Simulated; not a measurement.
# RhClOH, r2SCAN: a self-consistent calculation at fixed positions

Program: an electronic-structure code (development build), plane waves with its own PAW datasets. The system is an isolated atom, molecule or cluster in a periodic box.

## Input

Lengths are in Å, energies in eV and positions fractional. Keys for the starting density, mixing and convergence are left out.

```yaml
crystal:
  lattice:
    - [13.08825, 0.0, 0.0]
    - [0.0, 16.388646, 0.0]
    - [0.0, 0.0, 12.90634]
  atoms:
    - { symbol: Rh, position: [0.495371282, 0.492174436, 0.496910009] }
    - { symbol: Cl, position: [0.553457734, 0.356616226, 0.452836121] }
    - { symbol: O, position: [0.446542266, 0.604908052, 0.534993053] }
    - { symbol: H, position: [0.502698028, 0.643383774, 0.547163879] }
kpoints:
  mp_grid: { grid: [1, 1, 1], shift: [0.0, 0.0, 0.0] }
magnetization:
  spin_polarized: false
scf:
  occupations: { method: fermi_dirac }
  lower_state_search: "off"
hamiltonian:
  pseudopotentials: { kind: paw }
  xc: r2scan
total_charge: 1
basis:
  ecutwfc: 500
```

## Result

- Free energy: -8071.1859 eV per cell, -2017.7965 eV per atom (its zero depends on the PAW datasets)
- Energy extrapolated to zero smearing: -8071.0724 eV per cell
- Valence electrons: 30
- k-points at the start of the run: 1
- Spin: not polarised

Electrons near each atom are the smooth valence density's integral over a sphere (radii in Å: Rh 1.40, Cl 1.28, O 0.95, H 0.66). The spheres may overlap, only waves up to 11 Å⁻¹ are summed, and the values aren't ionic charges.

| Atom | Electrons |
|---|---|
| Rh 1 | 15.61 |
| Cl 2 | 5.96 |
| O 3 | 5.65 |
| H 4 | 1.00 |

Long-wave Fourier components of the smooth valence density, as its integral over the cell times exp(-iG·r), in electrons:

| h k l | d, Å | Re | Im |
|---|---|---|---|
| 0 1 0 | 16.389 | -25.4 | -1.78 |
| 1 0 0 | 13.088 | -28.5 | -0.29 |
| 0 0 1 | 12.906 | -28.7 | -0.72 |
| 1 1 0 | 10.227 | 27.2 | 2.25 |
| 1 -1 0 | 10.227 | 21.4 | -0.89 |
| 0 1 1 | 10.140 | 22.0 | 1.86 |
| 0 1 -1 | 10.140 | 26.9 | 1.21 |
| 1 0 1 | 9.190 | 28.4 | 1.00 |
| 1 0 -1 | 9.190 | 26.3 | -0.28 |
| 0 2 0 | 8.194 | 15.1 | 1.27 |
| 1 1 1 | 8.016 | -24.5 | -2.54 |
| 1 1 -1 | 8.016 | -27.6 | -1.57 |
| 1 -1 1 | 8.016 | -23.7 | 0.56 |
| 1 -1 -1 | 8.016 | -17.8 | 0.74 |

This state isn't known to be the ground state.
